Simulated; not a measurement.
# Zr9Al4, a composed functional: a self-consistent calculation at fixed positions

Program: an electronic-structure code (development build), plane waves with its own PAW datasets. The cell is a known structure type with other elements put in, then strained and with its atoms displaced. It was generated, and needn't be a real material.

## Input

Lengths are in Å, energies in eV and positions fractional. Keys for the starting density, mixing and convergence are left out.

```yaml
crystal:
  lattice:
    - [0.017943, 4.809969, 0.005581]
    - [-8.550638, -2.430194, 5.570242]
    - [1.7675, 0.012989, 5.561501]
  atoms:
    - { symbol: Zr, position: [0.788309, 0.551831, 0.802263] }
    - { symbol: Zr, position: [0.203776, 0.479567, 0.131889] }
    - { symbol: Al, position: [0.83221, 0.699393, 0.256598] }
    - { symbol: Al, position: [0.169141, 0.312751, 0.795259] }
    - { symbol: Zr, position: [0.906065, 0.837451, 0.606645] }
    - { symbol: Zr, position: [0.048727, 0.169167, 0.385123] }
    - { symbol: Zr, position: [0.518825, 0.070624, 0.732175] }
    - { symbol: Zr, position: [0.46594, 0.926327, 0.341911] }
    - { symbol: Al, position: [0.631788, 0.208918, 0.092727] }
    - { symbol: Al, position: [0.35034, 0.773734, 0.9099] }
    - { symbol: Zr, position: [0.685271, 0.35544, 0.448134] }
    - { symbol: Zr, position: [0.310528, 0.603212, 0.516223] }
    - { symbol: Zr, position: [0.00101, 0.022568, 0.985947] }
kpoints:
  mp_grid: { grid: [4, 2, 3], shift: [0.0, 0.0, 0.0] }
magnetization:
  spin_polarized: false
scf:
  occupations: { method: fermi_dirac, width: 0.0119 }
  lower_state_search: "off"
hamiltonian:
  pseudopotentials: { kind: paw }
  xc:
    exchange: { pbe: { weight: 1.0, kappa: 0.865, mu: 0.2365 } }
    correlation: pbe
basis:
  ecutwfc: 420
```

## Result

- Free energy: -39920.6804 eV per cell, -3070.8216 eV per atom (its zero depends on the PAW datasets)
- Energy extrapolated to zero smearing: -39920.6749 eV per cell
- Valence electrons: 120
- k-points at the start of the run: 14
- Spin: not polarised

Electrons near each atom are the smooth valence density's integral over a sphere (radii in Å: Zr 1.40, Al 1.40). The spheres may overlap, only waves up to 11 Å⁻¹ are summed, and the values aren't ionic charges.

| Atom | Electrons |
|---|---|
| Zr 1 | 10.18 |
| Zr 2 | 10.17 |
| Al 3 | 2.04 |
| Al 4 | 2.04 |
| Zr 5 | 10.20 |
| Zr 6 | 10.11 |
| Zr 7 | 10.27 |
| Zr 8 | 10.14 |
| Al 9 | 2.17 |
| Al 10 | 2.02 |
| Zr 11 | 10.10 |
| Zr 12 | 10.18 |
| Zr 13 | 10.17 |

Long-wave Fourier components of the smooth valence density, as its integral over the cell times exp(-iG·r), in electrons:

| h k l | d, Å | Re | Im |
|---|---|---|---|
| 0 1 0 | 9.828 | 4.20 | -1.40 |
| 0 0 1 | 5.623 | -16.9 | 1.80 |
| 0 1 1 | 5.564 | -7.47 | -0.78 |
| 0 2 0 | 4.914 | 21.4 | -5.26 |
| 1 -1 0 | 4.679 | -1.78 | 3.69 |
| 1 0 0 | 4.665 | 4.58 | 1.28 |
| 0 1 -1 | 4.401 | 7.93 | -3.47 |
| 0 2 1 | 4.315 | 26.0 | -1.86 |
| 1 -2 0 | 3.889 | 4.35 | -2.72 |
| 1 1 0 | 3.865 | 2.27 | 1.14 |
| 1 0 1 | 3.719 | -4.06 | -4.02 |
| 1 -1 -1 | 3.703 | -10.6 | -1.88 |
| 1 -1 1 | 3.499 | 21.5 | 3.20 |
| 1 0 -1 | 3.474 | 20.1 | -2.48 |

This state isn't known to be the ground state.
